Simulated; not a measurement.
# PbF6ZnN, r2SCAN: a self-consistent calculation at fixed positions

Program: an electronic-structure code (development build), plane waves with its own PAW datasets. The cell is a crystal's, with a point defect. It was generated, and needn't be a real material.

## Input

Lengths are in Å, energies in eV and positions fractional. Keys for the starting density, mixing and convergence are left out.

```yaml
crystal:
  lattice:
    - [2.653073, 4.599594, -0.011496]
    - [-2.66793, 4.608172, 0.015641]
    - [-0.019615, -3.067085, 4.800911]
  atoms:
    - { symbol: Pb, position: [0.489885, 0.482247, 0.536316] }
    - { symbol: F, position: [0.236089, 0.60146, 0.764005] }
    - { symbol: F, position: [0.911845, 0.199566, 0.730743] }
    - { symbol: F, position: [0.634322, 0.891646, 0.743306] }
    - { symbol: F, position: [0.76646, 0.39197, 0.25018] }
    - { symbol: F, position: [0.073282, 0.79496, 0.215503] }
    - { symbol: F, position: [0.369403, 0.080307, 0.21517] }
    - { symbol: Zn, position: [0.976563, 0.013285, 0.001966] }
    - { symbol: "N", position: [0.287236, 0.283865, 0.931453] }
kpoints:
  mp_grid: { grid: [4, 4, 4], shift: [0.0, 0.5, 0.0] }
magnetization:
  spin_polarized: false
scf:
  occupations: { method: fermi_dirac }
  lower_state_search: "off"
hamiltonian:
  pseudopotentials: { kind: paw }
  xc: r2scan
total_charge: -1
basis:
  ecutwfc: 500
```

## Result

- Free energy: -20476.6495 eV per cell, -2275.1833 eV per atom (its zero depends on the PAW datasets)
- Energy extrapolated to zero smearing: -20476.5439 eV per cell
- Valence electrons: 74
- k-points at the start of the run: 32
- Spin: not polarised

Electrons near each atom are the smooth valence density's integral over a sphere (radii in Å: Pb 1.40, F 0.96, Zn 1.40, N 1.02). The spheres may overlap, only waves up to 11 Å⁻¹ are summed, and the values aren't ionic charges.

| Atom | Electrons |
|---|---|
| Pb 1 | 12.18 |
| F 2 | 6.79 |
| F 3 | 6.75 |
| F 4 | 6.76 |
| F 5 | 6.73 |
| F 6 | 6.79 |
| F 7 | 6.74 |
| Zn 8 | 12.25 |
| N 9 | 4.14 |

Long-wave Fourier components of the smooth valence density, as its integral over the cell times exp(-iG·r), in electrons:

| h k l | d, Å | Re | Im |
|---|---|---|---|
| 0 0 1 | 4.802 | 5.92 | 3.92 |
| 0 1 0 | 4.405 | 3.18 | -4.90 |
| 1 1 -1 | 4.384 | 2.69 | 1.54 |
| 1 0 0 | 4.372 | 2.56 | -2.44 |
| 1 0 -1 | 3.892 | 18.2 | -1.10 |
| 1 1 0 | 3.881 | 18.4 | 3.61 |
| 0 1 -1 | 3.869 | 19.1 | 1.18 |
| 0 1 1 | 2.852 | 14.0 | -3.42 |
| 1 1 -2 | 2.836 | 10.6 | 7.52 |
| 1 0 1 | 2.824 | 13.2 | -5.64 |
| 1 2 -1 | 2.662 | -1.41 | 4.86 |
| 1 -1 0 | 2.660 | 6.50 | 1.67 |
| 2 1 -1 | 2.655 | 1.35 | 6.52 |
| 1 0 -2 | 2.451 | -1.84 | -2.70 |

This state isn't known to be the ground state.
